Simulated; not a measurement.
# H3MgNb2O9, PBE: a self-consistent calculation at fixed positions

Program: an electronic-structure code (development build), plane waves with its own PAW datasets. The cell is a slab in vacuum. It was generated, and needn't be a real material.

## Input

Lengths are in Å, energies in eV and positions fractional. Keys for the starting density, mixing and convergence are left out.

```yaml
crystal:
  lattice:
    - [6.020013, 0.0, 0.0]
    - [-0.084609, -4.884283, 0.0]
    - [0.0, 0.0, 21.98026393]
  atoms:
    - { symbol: H, position: [0.680823, 0.548449, 0.45149035] }
    - { symbol: H, position: [0.336598, 0.039515, 0.51165458] }
    - { symbol: H, position: [0.016547, 0.545777, 0.57739829] }
    - { symbol: Mg, position: [0.515325, 0.546373, 0.57976559] }
    - { symbol: Nb, position: [0.179854, 0.551757, 0.44767787] }
    - { symbol: Nb, position: [0.827361, 0.054819, 0.51401239] }
    - { symbol: O, position: [0.001035, 0.800069, 0.48170492] }
    - { symbol: O, position: [0.004481, 0.060654, 0.57677361] }
    - { symbol: O, position: [0.006098, 0.287654, 0.47949346] }
    - { symbol: O, position: [0.323357, 0.307478, 0.42023441] }
    - { symbol: O, position: [0.331377, 0.550187, 0.51149807] }
    - { symbol: O, position: [0.333157, 0.776678, 0.42032452] }
    - { symbol: O, position: [0.679362, 0.048346, 0.45094358] }
    - { symbol: O, position: [0.68748, 0.295151, 0.54393631] }
    - { symbol: O, position: [0.672791, 0.802504, 0.54197011] }
kpoints:
  mp_grid: { grid: [3, 4, 1], shift: [0.5, 0.0, 0.0] }
magnetization:
  spin_polarized: false
scf:
  occupations: { method: fermi_dirac }
hamiltonian:
  pseudopotentials: { kind: paw }
  xc: pbe
basis:
  ecutwfc: 420
```

## Result

- Free energy: -16148.7100 eV per cell, -1076.5807 eV per atom (its zero depends on the PAW datasets)
- Energy extrapolated to zero smearing: -16148.5121 eV per cell
- Valence electrons: 93
- k-points at the start of the run: 7
- Spin: not polarised

Electrons near each atom are the smooth valence density's integral over a sphere (radii in Å: H 0.66, Mg 1.40, Nb 1.40, O 0.95). The spheres may overlap, only waves up to 11 Å⁻¹ are summed, and the values aren't ionic charges.

| Atom | Electrons |
|---|---|
| H 1 | 0.33 |
| H 2 | 0.33 |
| H 3 | 0.38 |
| Mg 4 | 10.33 |
| Nb 5 | 15.76 |
| Nb 6 | 16.33 |
| O 7 | 5.92 |
| O 8 | 5.62 |
| O 9 | 5.99 |
| O 10 | 5.83 |
| O 11 | 5.89 |
| O 12 | 5.95 |
| O 13 | 5.74 |
| O 14 | 6.06 |
| O 15 | 5.98 |

Long-wave Fourier components of the smooth valence density, as its integral over the cell times exp(-iG·r), in electrons:

| h k l | d, Å | Re | Im |
|---|---|---|---|
| 0 0 1 | 21.980 | -87.1 | -0.75 |
| 0 0 2 | 10.990 | 71.1 | 1.35 |
| 0 0 3 | 7.327 | -48.7 | -1.73 |
| 1 0 0 | 6.019 | 2.58 | 0.69 |
| 1 0 1 | 5.805 | -12.9 | -3.04 |
| 1 0 -1 | 5.805 | 6.14 | -0.31 |
| 0 0 4 | 5.495 | 25.1 | 1.87 |
| 1 0 2 | 5.279 | 22.6 | 7.18 |
| 1 0 -2 | 5.279 | -11.4 | 1.26 |
| 0 1 0 | 4.884 | -3.79 | 0.49 |
| 0 1 1 | 4.768 | 3.57 | 0.42 |
| 0 1 -1 | 4.768 | 2.47 | -1.11 |
| 1 0 3 | 4.651 | -29.5 | -12.2 |
| 1 0 -3 | 4.651 | 12.5 | -2.48 |

This state isn't known to be the ground state.
